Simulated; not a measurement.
# B2Ru3Tb, a composed functional: a self-consistent calculation at fixed positions

Program: an electronic-structure code (development build), plane waves with its own PAW datasets. The cell is a known structure type with other elements put in, at an estimated volume. It was generated, and needn't be a real material.

## Input

Lengths are in Å, energies in eV and positions fractional. Keys for the starting density, mixing and convergence are left out.

```yaml
crystal:
  lattice:
    - [2.77205, 4.801331, 0.0]
    - [-2.77205, 4.801331, 0.0]
    - [0.0, 0.0, 3.059549]
  atoms:
    - { symbol: B, position: [0.3333, 0.3334, 0.0] }
    - { symbol: B, position: [0.6666, 0.6667, 0.0] }
    - { symbol: Ru, position: [0.5, 0.5, 0.5] }
    - { symbol: Ru, position: [0.5, 0.0, 0.5] }
    - { symbol: Ru, position: [0.0, 0.5, 0.5] }
    - { symbol: Tb, position: [0.0, 0.0, 0.0] }
kpoints:
  mp_grid: { grid: [2, 2, 4], shift: [0, 0, 0] }
magnetization:
  spin_polarized: false
scf:
  occupations: { method: fermi_dirac }
hamiltonian:
  pseudopotentials: { kind: paw }
  xc: { preset: r2scan0, exx: 0.283 }
basis:
  ecutwfc: 500
```

## Result

The hybrid ran on the mesh above. Its free energy and density were then corrected to a 4×4×6 mesh, by adding the change that an r2SCAN run showed between the two meshes.

- Free energy: -27929.8826 eV per cell, -4654.9804 eV per atom (its zero depends on the PAW datasets)
- Valence electrons: 73
- Spin: not polarised

Electrons near each atom are the smooth valence density's integral over a sphere (radii in Å: B 1.15, Ru 1.40, Tb 1.40). The spheres may overlap, only waves up to 11 Å⁻¹ are summed, and the values aren't ionic charges.

| Atom | Electrons |
|---|---|
| B 1 | 3.04 |
| B 2 | 3.04 |
| Ru 3 | 15.49 |
| Ru 4 | 15.49 |
| Ru 5 | 15.49 |
| Tb 6 | 16.67 |

Long-wave Fourier components of the smooth valence density, as its integral over the cell times exp(-iG·r), in electrons:

| h k l | d, Å | Re | Im |
|---|---|---|---|
| 0 1 0 | 4.801 | -0.16 | 0.00 |
| 1 0 0 | 4.801 | -0.16 | 0.00 |
| 1 1 0 | 4.801 | -0.15 | 0.00 |
| 0 0 1 | 3.059 | -15.0 | 0.00 |
| 1 -1 0 | 2.772 | 3.90 | 0.00 |
| 1 2 0 | 2.772 | 3.90 | 0.00 |
| 2 1 0 | 2.772 | 3.90 | 0.00 |
| 0 1 1 | 2.580 | 17.3 | 0.00 |
| 0 1 -1 | 2.580 | 17.3 | 0.00 |
| 1 0 1 | 2.580 | 17.3 | 0.00 |
| 1 0 -1 | 2.580 | 17.3 | 0.00 |
| 1 1 1 | 2.580 | 17.3 | 0.00 |
| 1 1 -1 | 2.580 | 17.3 | 0.00 |
| 0 2 0 | 2.401 | 31.0 | 0.00 |

This state isn't known to be the ground state.
